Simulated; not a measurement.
# K2NaAlC6, a composed functional: a self-consistent calculation at fixed positions

Program: an electronic-structure code (development build), plane waves with its own PAW datasets. The cell is a known structure type with other elements put in, then strained and with its atoms displaced. It was generated, and needn't be a real material.

## Input

Lengths are in Å, energies in eV and positions fractional. Keys for the starting density, mixing and convergence are left out.

```yaml
crystal:
  lattice:
    - [0.01284, 3.810835, 3.998533]
    - [3.905035, -0.089768, 4.101141]
    - [3.837188, 3.845596, -0.021921]
  atoms:
    - { symbol: K, position: [0.231052, 0.272239, 0.261206] }
    - { symbol: K, position: [0.755354, 0.749853, 0.722088] }
    - { symbol: Na, position: [0.496758, 0.498572, 0.512117] }
    - { symbol: Al, position: [0.005546, 0.990429, 0.001454] }
    - { symbol: C, position: [0.764294, 0.201608, 0.257249] }
    - { symbol: C, position: [0.215245, 0.76847, 0.246802] }
    - { symbol: C, position: [0.225337, 0.764392, 0.797334] }
    - { symbol: C, position: [0.771214, 0.230161, 0.766593] }
    - { symbol: C, position: [0.246412, 0.212475, 0.776903] }
    - { symbol: C, position: [0.771484, 0.808889, 0.2042] }
kpoints:
  mp_grid: { grid: [4, 4, 4], shift: [0.5, 0.0, 0.0] }
magnetization:
  spin_polarized: false
scf:
  occupations: { method: fermi_dirac, width: 0.0147 }
  lower_state_search: "off"
hamiltonian:
  pseudopotentials: { kind: paw }
  xc:
    exchange: { pbe: { weight: 1.0, kappa: 0.581, mu: 0.2405 } }
    correlation: pbesol
basis:
  ecutwfc: 420
```

## Result

- Free energy: -6595.2402 eV per cell, -659.5240 eV per atom (its zero depends on the PAW datasets)
- Energy extrapolated to zero smearing: -6595.2378 eV per cell
- Valence electrons: 54
- k-points at the start of the run: 32
- Spin: not polarised

Electrons near each atom are the smooth valence density's integral over a sphere (radii in Å: K 1.40, Na 1.40, Al 1.40, C 1.06). The spheres may overlap, only waves up to 11 Å⁻¹ are summed, and the values aren't ionic charges.

| Atom | Electrons |
|---|---|
| K 1 | 8.05 |
| K 2 | 8.07 |
| Na 3 | 9.32 |
| Al 4 | 5.62 |
| C 5 | 3.40 |
| C 6 | 3.44 |
| C 7 | 3.51 |
| C 8 | 3.40 |
| C 9 | 3.35 |
| C 10 | 3.48 |

Long-wave Fourier components of the smooth valence density, as its integral over the cell times exp(-iG·r), in electrons:

| h k l | d, Å | Re | Im |
|---|---|---|---|
| 0 1 0 | 4.637 | -3.24 | 0.12 |
| 0 0 1 | 4.531 | -5.24 | 0.45 |
| 1 1 1 | 4.498 | -1.69 | 0.35 |
| 1 0 0 | 4.482 | -2.85 | -0.16 |
| 1 1 0 | 4.059 | 2.42 | 2.38 |
| 1 0 1 | 3.871 | 2.08 | -2.42 |
| 0 1 1 | 3.864 | 2.48 | -0.13 |
| 0 1 -1 | 2.846 | 12.9 | 0.93 |
| 1 2 1 | 2.827 | 13.0 | -0.33 |
| 1 0 -1 | 2.771 | 12.4 | 0.52 |
| 2 1 1 | 2.759 | 12.5 | 0.77 |
| 1 -1 0 | 2.754 | 12.2 | 1.22 |
| 1 1 2 | 2.716 | 12.0 | 0.85 |
| 1 2 0 | 2.464 | -6.37 | 0.38 |

This state isn't known to be the ground state.
